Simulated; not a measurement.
# Fe2O4Ag2, PBE: a self-consistent calculation at fixed positions

Program: an electronic-structure code (development build), plane waves with its own PAW datasets. The cell is a slab in vacuum. It was generated, and needn't be a real material.

## Input

Lengths are in Å, energies in eV and positions fractional. Keys for the starting density, mixing and convergence are left out.

```yaml
crystal:
  lattice:
    - [3.025194, 0.0, 0.0]
    - [0.005483, 12.326748, 0.0]
    - [0.0, 0.0, 13.541183]
  atoms:
    - { symbol: Fe, position: [0.090458, 0.00128, 0.032645] }
    - { symbol: Fe, position: [0.080807, 0.501038, 0.03278] }
    - { symbol: O, position: [0.594115, 0.085648, 0.095448] }
    - { symbol: O, position: [0.081953, 0.584034, 0.160887] }
    - { symbol: O, position: [0.582896, 0.415311, 0.096555] }
    - { symbol: O, position: [0.077765, 0.916085, 0.162405] }
    - { symbol: Ag, position: [0.586727, 0.250025, 0.094651] }
    - { symbol: Ag, position: [0.085227, 0.750285, 0.161834] }
kpoints:
  mp_grid: { grid: [6, 2, 1], shift: [0.0, 0.0, 0.0] }
magnetization:
  spin_polarized: false
scf:
  occupations: { method: methfessel_paxton, width: 0.0144 }
  lower_state_search: "off"
hamiltonian:
  pseudopotentials: { kind: paw }
  xc: pbe
basis:
  ecutwfc: 420
```

## Result

- Free energy: -26397.3371 eV per cell, -3299.6671 eV per atom (its zero depends on the PAW datasets)
- Energy extrapolated to zero smearing: -26397.3371 eV per cell
- Valence electrons: 94
- k-points at the start of the run: 8
- Spin: not polarised

Electrons near each atom are the smooth valence density's integral over a sphere (radii in Å: Fe 1.40, O 0.95, Ag 1.40). The spheres may overlap, only waves up to 11 Å⁻¹ are summed, and the values aren't ionic charges.

| Atom | Electrons |
|---|---|
| Fe 1 | 15.34 |
| Fe 2 | 15.35 |
| O 3 | 5.50 |
| O 4 | 5.39 |
| O 5 | 5.49 |
| O 6 | 5.38 |
| Ag 7 | 18.10 |
| Ag 8 | 18.04 |

Long-wave Fourier components of the smooth valence density, as its integral over the cell times exp(-iG·r), in electrons:

| h k l | d, Å | Re | Im |
|---|---|---|---|
| 0 0 1 | 13.541 | 71.6 | -49.5 |
| 0 1 0 | 12.327 | 0.02 | -0.11 |
| 0 1 1 | 9.116 | 6.82 | -7.28 |
| 0 1 -1 | 9.116 | -6.86 | -7.27 |
| 0 0 2 | 6.771 | 24.5 | -64.3 |
| 0 2 0 | 6.163 | 6.10 | -0.38 |
| 0 1 2 | 5.934 | -0.86 | -18.3 |
| 0 1 -2 | 5.934 | 0.79 | -18.5 |
| 0 2 1 | 5.610 | 12.5 | 9.25 |
| 0 2 -1 | 5.610 | 12.5 | -10.1 |
| 0 2 2 | 4.558 | 24.9 | 7.64 |
| 0 2 -2 | 4.558 | 25.2 | -8.70 |
| 0 0 3 | 4.514 | -10.0 | -43.6 |
| 0 1 3 | 4.239 | -18.0 | -15.8 |

This state isn't known to be the ground state.
